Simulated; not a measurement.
# Al2H6, a composed functional: a self-consistent calculation at fixed positions

Program: an electronic-structure code (development build), plane waves with its own PAW datasets. The cell is strained, with displaced atoms. It was generated, and needn't be a real material.

## Input

Lengths are in Å, energies in eV and positions fractional. Keys for the starting density, mixing and convergence are left out.

```yaml
crystal:
  lattice:
    - [2.128535, 3.861788, -0.13098]
    - [-2.500068, 4.076293, -0.087817]
    - [0.085675, -2.757736, 4.136669]
  atoms:
    - { symbol: Al, position: [0.004831, 0.001269, 0.994394] }
    - { symbol: Al, position: [0.504763, 0.505887, 0.510285] }
    - { symbol: H, position: [0.892219, 0.609012, 0.745848] }
    - { symbol: H, position: [0.240114, 0.876977, 0.751608] }
    - { symbol: H, position: [0.632728, 0.25755, 0.765179] }
    - { symbol: H, position: [0.121205, 0.369325, 0.244177] }
    - { symbol: H, position: [0.754407, 0.112074, 0.23438] }
    - { symbol: H, position: [0.379107, 0.743985, 0.235471] }
kpoints:
  mp_grid: { grid: [5, 5, 5], shift: [0.0, 0.0, 0.0] }
magnetization:
  spin_polarized: false
scf:
  occupations: { method: fermi_dirac, width: 0.0342 }
  lower_state_search: "off"
hamiltonian:
  pseudopotentials: { kind: paw }
  xc: { exchange: { pbe: 0.3, b88: 0.7 }, correlation: pbe }
basis:
  ecutwfc: 420
```

## Result

- Free energy: -1173.6942 eV per cell, -146.7118 eV per atom (its zero depends on the PAW datasets)
- Energy extrapolated to zero smearing: -1173.6942 eV per cell
- Valence electrons: 12
- k-points at the start of the run: 63
- Spin: not polarised

Electrons near each atom are the smooth valence density's integral over a sphere (radii in Å: Al 1.40, H 0.66). The spheres may overlap, only waves up to 11 Å⁻¹ are summed, and the values aren't ionic charges.

| Atom | Electrons |
|---|---|
| Al 1 | 2.35 |
| Al 2 | 2.18 |
| H 3 | 0.73 |
| H 4 | 0.73 |
| H 5 | 0.70 |
| H 6 | 0.73 |
| H 7 | 0.70 |
| H 8 | 0.69 |

Long-wave Fourier components of the smooth valence density, as its integral over the cell times exp(-iG·r), in electrons:

| h k l | d, Å | Re | Im |
|---|---|---|---|
| 0 0 1 | 4.058 | 0.28 | 0.09 |
| 0 1 0 | 3.923 | -0.03 | -0.02 |
| 1 1 -1 | 3.822 | 0.18 | -0.12 |
| 1 0 0 | 3.607 | 0.17 | 0.00 |
| 0 1 -1 | 3.448 | 2.08 | 0.03 |
| 1 0 -1 | 3.312 | 1.77 | -0.09 |
| 1 1 0 | 3.232 | 1.87 | -0.11 |
| 1 1 -2 | 2.480 | -0.36 | 0.03 |
| 0 1 1 | 2.445 | -0.32 | -0.18 |
| 1 2 -1 | 2.386 | -1.60 | -0.05 |
| 1 0 1 | 2.331 | -0.55 | 0.09 |
| 1 -1 0 | 2.306 | -1.63 | 0.03 |
| 2 1 -1 | 2.200 | -1.71 | 0.01 |
| 0 1 -2 | 2.110 | -0.09 | 0.03 |

This state isn't known to be the ground state.
